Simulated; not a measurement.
# Hg4Mn4, PBE: a self-consistent calculation at fixed positions

Program: an electronic-structure code (development build), plane waves with its own PAW datasets. The cell is strained, with displaced atoms. It was generated, and needn't be a real material.

## Input

Lengths are in Å, energies in eV and positions fractional. Keys for the starting density, mixing and convergence are left out.

```yaml
crystal:
  lattice:
    - [6.736329, 0.126116, 0.050224]
    - [0.126116, 6.598659, 0.046366]
    - [0.025303, 0.023359, 3.330109]
  atoms:
    - { symbol: Hg, position: [0.001507, 0.991101, 0.965474] }
    - { symbol: Hg, position: [0.997954, 0.4999, 0.999492] }
    - { symbol: Hg, position: [0.510782, 0.992925, 0.978219] }
    - { symbol: Hg, position: [0.499135, 0.518852, 0.011147] }
    - { symbol: Mn, position: [0.248326, 0.254538, 0.496697] }
    - { symbol: Mn, position: [0.249709, 0.746407, 0.516106] }
    - { symbol: Mn, position: [0.749357, 0.263325, 0.507258] }
    - { symbol: Mn, position: [0.748187, 0.757243, 0.484446] }
kpoints:
  mp_grid: { grid: [3, 3, 5], shift: [0.0, 0.0, 0.5] }
magnetization:
  spin_polarized: false
scf:
  occupations: { method: fermi_dirac }
  lower_state_search: "off"
hamiltonian:
  pseudopotentials: { kind: paw }
  xc: pbe
basis:
  ecutwfc: 420
```

## Result

- Free energy: -70840.5314 eV per cell, -8855.0664 eV per atom (its zero depends on the PAW datasets)
- Energy extrapolated to zero smearing: -70840.1437 eV per cell
- Valence electrons: 140
- k-points at the start of the run: 23
- Spin: not polarised

Electrons near each atom are the smooth valence density's integral over a sphere (radii in Å: Hg 1.40, Mn 1.40). The spheres may overlap, only waves up to 11 Å⁻¹ are summed, and the values aren't ionic charges.

| Atom | Electrons |
|---|---|
| Hg 1 | 18.63 |
| Hg 2 | 18.64 |
| Hg 3 | 18.63 |
| Hg 4 | 18.65 |
| Mn 5 | 14.03 |
| Mn 6 | 14.13 |
| Mn 7 | 14.05 |
| Mn 8 | 14.15 |

Long-wave Fourier components of the smooth valence density, as its integral over the cell times exp(-iG·r), in electrons:

| h k l | d, Å | Re | Im |
|---|---|---|---|
| 1 0 0 | 6.732 | 0.00 | 1.18 |
| 0 1 0 | 6.595 | -1.15 | 3.95 |
| 1 1 0 | 4.802 | -0.15 | -0.97 |
| 1 -1 0 | 4.625 | -0.03 | 2.92 |
| 2 0 0 | 3.366 | 10.1 | -2.23 |
| 0 0 1 | 3.330 | 9.70 | 4.18 |
| 0 2 0 | 3.297 | 9.63 | 2.52 |
| 2 1 0 | 3.045 | 0.94 | 0.28 |
| 1 2 0 | 3.006 | -2.27 | 4.21 |
| 1 0 1 | 3.002 | 1.20 | 2.73 |
| 0 1 1 | 2.989 | 0.71 | 7.83 |
| 1 0 -1 | 2.967 | -1.37 | -1.10 |
| 0 1 -1 | 2.956 | 0.51 | -2.36 |
| 2 -1 0 | 2.953 | 0.83 | -4.98 |

This state isn't known to be the ground state.
